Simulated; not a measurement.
# Sr2Cu6P5Se, PBE: a self-consistent calculation at fixed positions

Program: an electronic-structure code (development build), plane waves with its own PAW datasets. The cell is a crystal's, with a point defect. It was generated, and needn't be a real material.

## Input

Lengths are in Å, energies in eV and positions fractional. Keys for the starting density, mixing and convergence are left out.

```yaml
crystal:
  lattice:
    - [0.009274, 4.38882, -0.01325]
    - [4.25436, 0.009274, 0.014843]
    - [2.087372, 2.23872, -12.289778]
  atoms:
    - { symbol: Sr, position: [0.331883, 0.338719, 0.292981] }
    - { symbol: Sr, position: [0.639447, 0.616949, 0.700483] }
    - { symbol: Cu, position: [0.044322, 0.553493, 0.895414] }
    - { symbol: Cu, position: [0.55871, 0.074951, 0.898945] }
    - { symbol: Cu, position: [0.95235, 0.462557, 0.109414] }
    - { symbol: Cu, position: [0.438117, 0.92336, 0.108974] }
    - { symbol: Cu, position: [0.79039, 0.303486, 0.500196] }
    - { symbol: Cu, position: [0.237615, 0.704344, 0.504233] }
    - { symbol: P, position: [0.48133, 0.50235, 0.991325] }
    - { symbol: P, position: [0.100357, 0.119575, 0.796543] }
    - { symbol: P, position: [0.876718, 0.900237, 0.207468] }
    - { symbol: P, position: [0.177904, 0.19963, 0.607369] }
    - { symbol: P, position: [0.788818, 0.829413, 0.387683] }
    - { symbol: Se, position: [0.00019, 0.92965, 0.029857] }
kpoints:
  mp_grid: { grid: [4, 4, 2], shift: [0.0, 0.5, 0.5] }
magnetization:
  spin_polarized: false
scf:
  occupations: { method: fermi_dirac }
  lower_state_search: "off"
hamiltonian:
  pseudopotentials: { kind: paw }
  xc: pbe
basis:
  ecutwfc: 420
```

## Result

- Free energy: -56087.8830 eV per cell, -4006.2774 eV per atom (its zero depends on the PAW datasets)
- Energy extrapolated to zero smearing: -56087.7984 eV per cell
- Valence electrons: 175
- k-points at the start of the run: 16
- Spin: not polarised

Electrons near each atom are the smooth valence density's integral over a sphere (radii in Å: Sr 1.40, Cu 1.40, P 1.39, Se 1.40). The spheres may overlap, only waves up to 11 Å⁻¹ are summed, and the values aren't ionic charges.

| Atom | Electrons |
|---|---|
| Sr 1 | 8.12 |
| Sr 2 | 8.09 |
| Cu 3 | 18.74 |
| Cu 4 | 18.72 |
| Cu 5 | 19.13 |
| Cu 6 | 18.87 |
| Cu 7 | 18.53 |
| Cu 8 | 18.52 |
| P 9 | 4.72 |
| P 10 | 4.64 |
| P 11 | 5.04 |
| P 12 | 4.66 |
| P 13 | 4.64 |
| Se 14 | 15.79 |

Long-wave Fourier components of the smooth valence density, as its integral over the cell times exp(-iG·r), in electrons:

| h k l | d, Å | Re | Im |
|---|---|---|---|
| 0 0 1 | 12.290 | 31.2 | -3.55 |
| 0 0 2 | 6.145 | 50.8 | -6.78 |
| 1 0 1 | 4.325 | 2.59 | -2.47 |
| 1 0 0 | 4.316 | 15.7 | -0.97 |
| 0 1 0 | 4.197 | -4.88 | 5.88 |
| 0 1 1 | 4.187 | 20.7 | 2.45 |
| 0 0 3 | 4.097 | -37.8 | -2.42 |
| 1 0 2 | 3.879 | 14.9 | -4.49 |
| 1 0 -1 | 3.859 | 10.3 | 2.60 |
| 0 1 -1 | 3.787 | 16.4 | 10.3 |
| 0 1 2 | 3.765 | 11.2 | 3.81 |
| 1 0 3 | 3.284 | 0.88 | -5.45 |
| 1 0 -2 | 3.264 | 16.5 | 3.86 |
| 0 1 -2 | 3.228 | -8.09 | 7.84 |

This state isn't known to be the ground state.
